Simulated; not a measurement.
# S8Cu3Cd2Ge2, r2SCAN: a self-consistent calculation at fixed positions

Program: an electronic-structure code (development build), plane waves with its own PAW datasets. The cell is a crystal's, with a point defect. It was generated, and needn't be a real material.

## Input

Lengths are in Å, energies in eV and positions fractional. Keys for the starting density, mixing and convergence are left out.

```yaml
crystal:
  lattice:
    - [7.629125, -0.033393, 0.095506]
    - [-0.028457, 6.61452, 0.009935]
    - [0.07821, 0.009547, 6.443969]
  atoms:
    - { symbol: S, position: [0.230241, 0.355165, 0.353983] }
    - { symbol: S, position: [0.269451, 0.659347, 0.869266] }
    - { symbol: S, position: [0.77222, 0.349645, 0.362766] }
    - { symbol: S, position: [0.723825, 0.649133, 0.842557] }
    - { symbol: S, position: [0.002022, 0.195044, 0.84541] }
    - { symbol: S, position: [0.501806, 0.800776, 0.340257] }
    - { symbol: Cu, position: [0.244082, 0.319771, 0.009306] }
    - { symbol: Cu, position: [0.238835, 0.68283, 0.508778] }
    - { symbol: Cu, position: [0.768659, 0.675026, 0.50364] }
    - { symbol: S, position: [0.000132, 0.866453, 0.400561] }
    - { symbol: S, position: [0.51214, 0.139987, 0.896767] }
    - { symbol: Cd, position: [0.005121, 0.838742, 0.995871] }
    - { symbol: Cd, position: [0.497528, 0.162635, 0.491894] }
    - { symbol: Ge, position: [0.008596, 0.171977, 0.498199] }
    - { symbol: Ge, position: [0.481937, 0.822423, 0.989334] }
kpoints:
  mp_grid: { grid: [3, 3, 3], shift: [0.0, 0.0, 0.0] }
magnetization:
  spin_polarized: false
scf:
  occupations: { method: gaussian, width: 0.0135 }
  lower_state_search: "off"
hamiltonian:
  pseudopotentials: { kind: paw }
  xc: r2scan
basis:
  ecutwfc: 500
```

## Result

- Free energy: -52288.7922 eV per cell, -3485.9195 eV per atom (its zero depends on the PAW datasets)
- Energy extrapolated to zero smearing: -52288.7917 eV per cell
- Valence electrons: 173
- k-points at the start of the run: 14
- Spin: not polarised

Electrons near each atom are the smooth valence density's integral over a sphere (radii in Å: S 1.32, Cu 1.40, Cd 1.40, Ge 1.40). The spheres may overlap, only waves up to 11 Å⁻¹ are summed, and the values aren't ionic charges.

| Atom | Electrons |
|---|---|
| S 1 | 5.46 |
| S 2 | 5.58 |
| S 3 | 5.31 |
| S 4 | 5.33 |
| S 5 | 5.37 |
| S 6 | 5.39 |
| Cu 7 | 18.60 |
| Cu 8 | 18.57 |
| Cu 9 | 18.71 |
| S 10 | 5.57 |
| S 11 | 5.34 |
| Cd 12 | 18.70 |
| Cd 13 | 18.67 |
| Ge 14 | 13.35 |
| Ge 15 | 13.39 |

Long-wave Fourier components of the smooth valence density, as its integral over the cell times exp(-iG·r), in electrons:

| h k l | d, Å | Re | Im |
|---|---|---|---|
| 1 0 0 | 7.627 | 3.97 | -20.7 |
| 0 1 0 | 6.614 | 5.65 | 16.1 |
| 0 0 1 | 6.442 | -17.7 | 0.77 |
| 1 -1 0 | 5.019 | 12.7 | -1.25 |
| 1 0 1 | 4.983 | 2.94 | -17.7 |
| 1 1 0 | 4.976 | -14.5 | 11.7 |
| 1 0 -1 | 4.863 | 5.13 | -19.0 |
| 0 1 1 | 4.622 | 3.13 | 2.41 |
| 0 1 -1 | 4.608 | 11.5 | 1.97 |
| 1 -1 1 | 3.986 | 18.0 | 9.89 |
| 1 1 1 | 3.974 | -5.14 | 5.60 |
| 1 -1 -1 | 3.933 | 17.8 | 11.8 |
| 1 1 -1 | 3.903 | -7.79 | 2.17 |
| 2 0 0 | 3.814 | 4.84 | 0.12 |

This state isn't known to be the ground state.
